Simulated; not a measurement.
# FeCoO3, LDA +U: a self-consistent calculation at fixed positions

Program: an electronic-structure code (development build), plane waves with its own PAW datasets. The cell is a known structure type with other elements put in, at an estimated volume. It was generated, and needn't be a real material.

## Input

Lengths are in Å, energies in eV and positions fractional. Keys for the starting density, mixing and convergence are left out.

```yaml
crystal:
  lattice:
    - [3.39045588, 0.0, 0.0]
    - [0.0, 3.39045588, 0.0]
    - [0.0, 0.0, 3.5473068]
  atoms:
    - { symbol: Fe, position: [0.0, 0.0, 0.0], spin: 4, spin_axis: [-0.21169, -0.43221, 0.87658] }
    - { symbol: Co, position: [0.5, 0.5, 0.5325], spin: 3, spin_axis: [-0.62749, -0.74164, 0.23714] }
    - { symbol: O, position: [0.5, 0.5, 0.096] }
    - { symbol: O, position: [0.5, 0.0, 0.596] }
    - { symbol: O, position: [0.0, 0.5, 0.596] }
kpoints:
  mp_grid: { grid: [5, 5, 5], shift: [0.5, 0.5, 0.0] }
magnetization:
  noncollinear: true
  spin_orbit: false
scf:
  occupations: { method: fermi_dirac }
hamiltonian:
  pseudopotentials: { kind: paw }
  xc: lda
  hubbard:
    projectors: all-electron-ortho-atomic
    sites: [{ species: Fe, l: d, u_eff: 1.77 }]
basis:
  ecutwfc: 420
```

## Result

- Free energy: -11141.5807 eV per cell, -2228.3161 eV per atom (its zero depends on the PAW datasets)
- Energy extrapolated to zero smearing: -11141.5397 eV per cell
- Valence electrons: 51
- k-points at the start of the run: 125
- Spin: spinor wavefunctions
- Total spin moment of the cell: about (-1.1, -2.1, 4.1) μB

Electrons near each atom are the smooth valence density's integral over a sphere (radii in Å: Fe 1.40, Co 1.39, O 0.95). The spheres may overlap, only waves up to 11 Å⁻¹ are summed, and the values aren't ionic charges. The spin moments are the program's own, under a smooth weight round each atom that overlaps its neighbours', so an atom can show some of a neighbour's spin and they needn't add up to the total.

| Atom | Electrons | Spin moment (x, y, z), μB |
|---|---|---|
| Fe 1 | 15.07 | -0.79, -1.57, 3.09 |
| Co 2 | 20.88 | -0.09, -0.17, 0.34 |
| O 3 | 5.89 | -0.08, -0.16, 0.31 |
| O 4 | 5.87 | -0.08, -0.16, 0.32 |
| O 5 | 5.87 | -0.08, -0.16, 0.32 |

Eigenvalues of the Hubbard occupation matrices (spin and orbital together):

- Fe 1 3d: 0.19 0.19 0.21 0.23 0.45 1.00 1.00 1.00 1.00 1.00

Long-wave Fourier components of the smooth valence density, as its integral over the cell times exp(-iG·r), in electrons:

| h k l | d, Å | Re | Im |
|---|---|---|---|
| 0 0 1 | 3.547 | -4.91 | 5.54 |
| 0 1 0 | 3.390 | -5.91 | 0.00 |
| 1 0 0 | 3.390 | -5.91 | 0.00 |
| 0 1 1 | 2.451 | 17.7 | 0.00 |
| 0 1 -1 | 2.451 | 17.7 | 0.00 |
| 1 0 1 | 2.451 | 17.7 | 0.00 |
| 1 0 -1 | 2.451 | 17.7 | 0.00 |
| 1 1 0 | 2.397 | 17.0 | 0.00 |
| 1 -1 0 | 2.397 | 17.0 | 0.00 |
| 1 1 1 | 1.986 | 6.43 | -3.18 |
| 1 1 -1 | 1.986 | 6.43 | 3.18 |
| 1 -1 1 | 1.986 | 6.43 | -3.18 |
| 1 -1 -1 | 1.986 | 6.43 | 3.18 |
| 0 0 2 | 1.774 | 18.0 | -10.4 |

This state isn't known to be the ground state.
